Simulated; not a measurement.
# BeCd3F8, r2SCAN: a self-consistent calculation at fixed positions

Program: an electronic-structure code (development build), plane waves with its own PAW datasets. The cell is a known structure type with other elements put in, then strained and with its atoms displaced. It was generated, and needn't be a real material.

## Input

Lengths are in Å, energies in eV and positions fractional. Keys for the starting density, mixing and convergence are left out.

```yaml
crystal:
  lattice:
    - [-0.034944, 5.326021, -0.008039]
    - [5.425712, -0.034944, 0.097518]
    - [2.598177, 2.653552, -5.352072]
  atoms:
    - { symbol: Be, position: [0.988817, 0.990924, 0.00764] }
    - { symbol: Cd, position: [0.252104, 0.75369, 0.499006] }
    - { symbol: Cd, position: [0.738955, 0.24032, 0.498241] }
    - { symbol: Cd, position: [0.491035, 0.490634, 0.001223] }
    - { symbol: F, position: [0.32635, 0.337435, 0.782298] }
    - { symbol: F, position: [0.361581, 0.877787, 0.758081] }
    - { symbol: F, position: [0.870964, 0.879151, 0.775375] }
    - { symbol: F, position: [0.881618, 0.326103, 0.784643] }
    - { symbol: F, position: [0.637185, 0.11619, 0.238206] }
    - { symbol: F, position: [0.649999, 0.633086, 0.224062] }
    - { symbol: F, position: [0.105906, 0.65832, 0.232292] }
    - { symbol: F, position: [0.129295, 0.113297, 0.218968] }
kpoints:
  mp_grid: { grid: [4, 4, 4], shift: [0.0, 0.5, 0.5] }
magnetization:
  spin_polarized: false
scf:
  occupations: { method: gaussian, width: 0.1724 }
  lower_state_search: "off"
hamiltonian:
  pseudopotentials: { kind: paw }
  xc: r2scan
basis:
  ecutwfc: 500
```

## Result

- Free energy: -31381.0991 eV per cell, -2615.0916 eV per atom (its zero depends on the PAW datasets)
- Energy extrapolated to zero smearing: -31381.0991 eV per cell
- Valence electrons: 118
- k-points at the start of the run: 32
- Spin: not polarised

Electrons near each atom are the smooth valence density's integral over a sphere (radii in Å: Be 1.31, Cd 1.40, F 0.96). The spheres may overlap, only waves up to 11 Å⁻¹ are summed, and the values aren't ionic charges.

| Atom | Electrons |
|---|---|
| Be 1 | 1.12 |
| Cd 2 | 18.39 |
| Cd 3 | 18.40 |
| Cd 4 | 18.44 |
| F 5 | 6.71 |
| F 6 | 6.71 |
| F 7 | 6.71 |
| F 8 | 6.70 |
| F 9 | 6.72 |
| F 10 | 6.71 |
| F 11 | 6.70 |
| F 12 | 6.72 |

Long-wave Fourier components of the smooth valence density, as its integral over the cell times exp(-iG·r), in electrons:

| h k l | d, Å | Re | Im |
|---|---|---|---|
| 0 0 1 | 5.394 | -8.42 | -0.56 |
| 0 1 0 | 4.917 | -9.57 | -1.56 |
| 1 0 1 | 4.780 | -9.76 | -0.10 |
| 0 1 1 | 4.777 | -13.5 | -0.83 |
| 1 0 0 | 4.771 | -13.5 | -1.07 |
| 1 -1 0 | 3.825 | -14.1 | -0.53 |
| 1 1 1 | 3.775 | -14.1 | -1.41 |
| 1 -1 1 | 3.161 | 39.3 | 0.64 |
| 1 1 0 | 3.127 | 40.1 | 2.41 |
| 1 -1 -1 | 3.080 | 47.0 | 0.13 |
| 1 1 2 | 3.060 | 39.4 | 2.89 |
| 0 1 -1 | 3.048 | -17.8 | -2.96 |
| 1 0 2 | 2.984 | -17.7 | 0.25 |
| 1 0 -1 | 2.977 | -13.6 | -1.09 |

This state isn't known to be the ground state.
